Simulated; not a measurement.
# Bi2Rb4Na2F12, LDA: a self-consistent calculation at fixed positions

Program: an electronic-structure code (development build), plane waves with its own PAW datasets. The cell is strained, with displaced atoms. It was generated, and needn't be a real material.

## Input

Lengths are in Å, energies in eV and positions fractional. Keys for the starting density, mixing and convergence are left out.

```yaml
crystal:
  lattice:
    - [-4.511084, 9.163194, 4.574777]
    - [4.50996, -0.023721, 4.621095]
    - [4.409528, 4.492464, 0.076711]
  atoms:
    - { symbol: Bi, position: [0.00271, 0.994517, 0.01438] }
    - { symbol: Bi, position: [0.500716, 0.508833, 0.005809] }
    - { symbol: Rb, position: [0.119477, 0.36919, 0.246157] }
    - { symbol: Rb, position: [0.617535, 0.837396, 0.256827] }
    - { symbol: Rb, position: [0.375301, 0.102216, 0.772525] }
    - { symbol: Rb, position: [0.890988, 0.650594, 0.722614] }
    - { symbol: Na, position: [0.259456, 0.754188, 0.487729] }
    - { symbol: Na, position: [0.755836, 0.23822, 0.491457] }
    - { symbol: F, position: [0.37493, 0.61827, 0.257406] }
    - { symbol: F, position: [0.888483, 0.16191, 0.209447] }
    - { symbol: F, position: [0.115046, 0.884798, 0.260109] }
    - { symbol: F, position: [0.608542, 0.36487, 0.269756] }
    - { symbol: F, position: [0.134196, 0.915262, 0.71631] }
    - { symbol: F, position: [0.609829, 0.38522, 0.768438] }
    - { symbol: F, position: [0.385873, 0.626878, 0.732167] }
    - { symbol: F, position: [0.874657, 0.121368, 0.782202] }
    - { symbol: F, position: [0.106114, 0.382866, 0.753764] }
    - { symbol: F, position: [0.624039, 0.872198, 0.743874] }
    - { symbol: F, position: [0.385728, 0.169352, 0.242012] }
    - { symbol: F, position: [0.86489, 0.629901, 0.236085] }
kpoints:
  mp_grid: { grid: [2, 3, 4], shift: [0.0, 0.0, 0.5] }
magnetization:
  spin_polarized: false
scf:
  occupations: { method: fermi_dirac }
  lower_state_search: "off"
hamiltonian:
  pseudopotentials: { kind: paw }
  xc: lda
total_charge: -2
basis:
  ecutwfc: 420
```

## Result

- Free energy: -49315.3042 eV per cell, -2465.7652 eV per atom (its zero depends on the PAW datasets)
- Energy extrapolated to zero smearing: -49315.2125 eV per cell
- Valence electrons: 170
- k-points at the start of the run: 12
- Spin: not polarised

Electrons near each atom are the smooth valence density's integral over a sphere (radii in Å: Bi 1.40, Rb 1.40, Na 1.40, F 0.96). The spheres may overlap, only waves up to 11 Å⁻¹ are summed, and the values aren't ionic charges.

| Atom | Electrons |
|---|---|
| Bi 1 | 12.92 |
| Bi 2 | 13.04 |
| Rb 3 | 7.46 |
| Rb 4 | 7.46 |
| Rb 5 | 7.46 |
| Rb 6 | 7.46 |
| Na 7 | 8.48 |
| Na 8 | 8.45 |
| F 9 | 6.71 |
| F 10 | 6.70 |
| F 11 | 6.71 |
| F 12 | 6.69 |
| F 13 | 6.67 |
| F 14 | 6.70 |
| F 15 | 6.67 |
| F 16 | 6.68 |
| F 17 | 6.67 |
| F 18 | 6.69 |
| F 19 | 6.71 |
| F 20 | 6.67 |

Long-wave Fourier components of the smooth valence density, as its integral over the cell times exp(-iG·r), in electrons:

| h k l | d, Å | Re | Im |
|---|---|---|---|
| 1 0 0 | 10.488 | -0.63 | -0.66 |
| 0 1 0 | 5.524 | -0.39 | 0.20 |
| 1 0 1 | 5.409 | 1.13 | 1.82 |
| 0 1 1 | 5.403 | -1.44 | -0.40 |
| 1 -1 0 | 5.281 | 12.4 | 1.38 |
| 2 0 0 | 5.244 | 16.2 | 1.18 |
| 1 1 1 | 5.242 | 8.02 | -3.22 |
| 0 0 1 | 5.125 | 7.78 | -2.60 |
| 1 1 0 | 4.570 | 38.2 | -3.67 |
| 2 0 1 | 4.542 | 37.8 | 2.25 |
| 1 -1 -1 | 4.458 | 37.6 | 4.33 |
| 2 1 1 | 4.200 | -1.24 | -3.81 |
| 2 -1 0 | 4.184 | -3.30 | 0.41 |
| 1 0 -1 | 4.078 | 1.24 | 2.41 |

This state isn't known to be the ground state.
